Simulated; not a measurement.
# Sm4Te8, PBE +U: a self-consistent calculation at fixed positions

Program: an electronic-structure code (development build), plane waves with its own PAW datasets. The cell is a known structure type with other elements put in, at an estimated volume. It was generated, and needn't be a real material.

## Input

Lengths are in Å, energies in eV and positions fractional. Keys for the starting density, mixing and convergence are left out.

```yaml
crystal:
  lattice:
    - [4.4484761, 0.0, 9.09855999]
    - [0.0, 4.4484761, 0.0]
    - [4.4484761, 0.0, -9.09855999]
  atoms:
    - { symbol: Sm, position: [0.1315, 0.5, 0.8685], spin: 5.0 }
    - { symbol: Sm, position: [0.6315, 0.5, 0.3685], spin: -5.0 }
    - { symbol: Sm, position: [0.1185, 0.0, 0.3815], spin: 5.0 }
    - { symbol: Sm, position: [0.6185, 0.0, 0.8815], spin: -5.0 }
    - { symbol: Te, position: [0.3185, 0.5, 0.6815], spin: 0.0 }
    - { symbol: Te, position: [0.8185, 0.5, 0.1815], spin: 0.0 }
    - { symbol: Te, position: [0.4315, 0.0, 0.0685], spin: 0.0 }
    - { symbol: Te, position: [0.9315, 0.0, 0.5685], spin: 0.0 }
    - { symbol: Te, position: [0.0, 0.0, 0.0], spin: 0.0 }
    - { symbol: Te, position: [0.5, 0.0, 0.5], spin: 0.0 }
    - { symbol: Te, position: [0.25, 0.5, 0.25], spin: 0.0 }
    - { symbol: Te, position: [0.75, 0.5, 0.75], spin: 0.0 }
kpoints:
  mp_grid: { grid: [3, 4, 3], shift: [0.5, 0.0, 0.5] }
magnetization:
  spin_polarized: true
scf:
  occupations: { method: gaussian, width: 0.1582 }
hamiltonian:
  pseudopotentials: { kind: paw }
  xc: pbe
  hubbard: { projectors: atomic, sites: [{ species: Sm, l: f, u_eff: 4.07 }] }
basis:
  ecutwfc: 420
```

## Result

- Free energy: -88828.6505 eV per cell, -7402.3875 eV per atom (its zero depends on the PAW datasets)
- Energy extrapolated to zero smearing: -88828.5619 eV per cell
- Valence electrons: 192
- k-points at the start of the run: 19 (the crystal's symmetry wasn't imposed)
- Spin: collinear
- Total spin moment of the cell: about 0.1 μB

Electrons near each atom are the smooth valence density's integral over a sphere (radii in Å: Sm 1.40, Te 1.40). The spheres may overlap, only waves up to 11 Å⁻¹ are summed, and the values aren't ionic charges. The spin moments are the program's own, from other spheres that don't overlap.

| Atom | Electrons | Spin moment, μB |
|---|---|---|
| Sm 1 | 13.71 | 5.61 |
| Sm 2 | 13.71 | -5.61 |
| Sm 3 | 13.72 | 5.62 |
| Sm 4 | 13.71 | -5.61 |
| Te 5 | 14.15 | 0.00 |
| Te 6 | 14.15 | 0.02 |
| Te 7 | 14.15 | 0.02 |
| Te 8 | 14.15 | -0.01 |
| Te 9 | 14.11 | -0.02 |
| Te 10 | 14.11 | 0.02 |
| Te 11 | 14.11 | -0.01 |
| Te 12 | 14.11 | 0.02 |

Long-wave Fourier components of the smooth valence density, as its integral over the cell times exp(-iG·r), in electrons:

| h k l | d, Å | Re | Im |
|---|---|---|---|
| 1 0 -1 | 9.099 | 15.7 | 0.00 |
| 2 0 -2 | 4.549 | -4.82 | 0.00 |
| 0 0 2 | 3.996 | -0.01 | 8.23 |
| 1 1 -1 | 3.996 | 0.00 | 8.22 |
| 1 -1 -1 | 3.996 | 0.00 | 8.22 |
| 2 0 0 | 3.996 | -0.01 | -8.23 |
| 3 0 -1 | 3.181 | 0.01 | -33.3 |
| 1 0 -3 | 3.181 | 0.01 | -33.3 |
| 2 1 -2 | 3.181 | 0.00 | 33.3 |
| 2 -1 -2 | 3.181 | 0.00 | 33.3 |
| 1 1 1 | 3.146 | -36.3 | 0.00 |
| 1 -1 1 | 3.146 | -36.3 | 0.00 |
| 3 0 -3 | 3.033 | 78.1 | 0.00 |
| 0 1 2 | 2.973 | 64.3 | 0.00 |

This state isn't known to be the ground state. An open f shell has many self-consistent states, and a run often ends in a higher one.
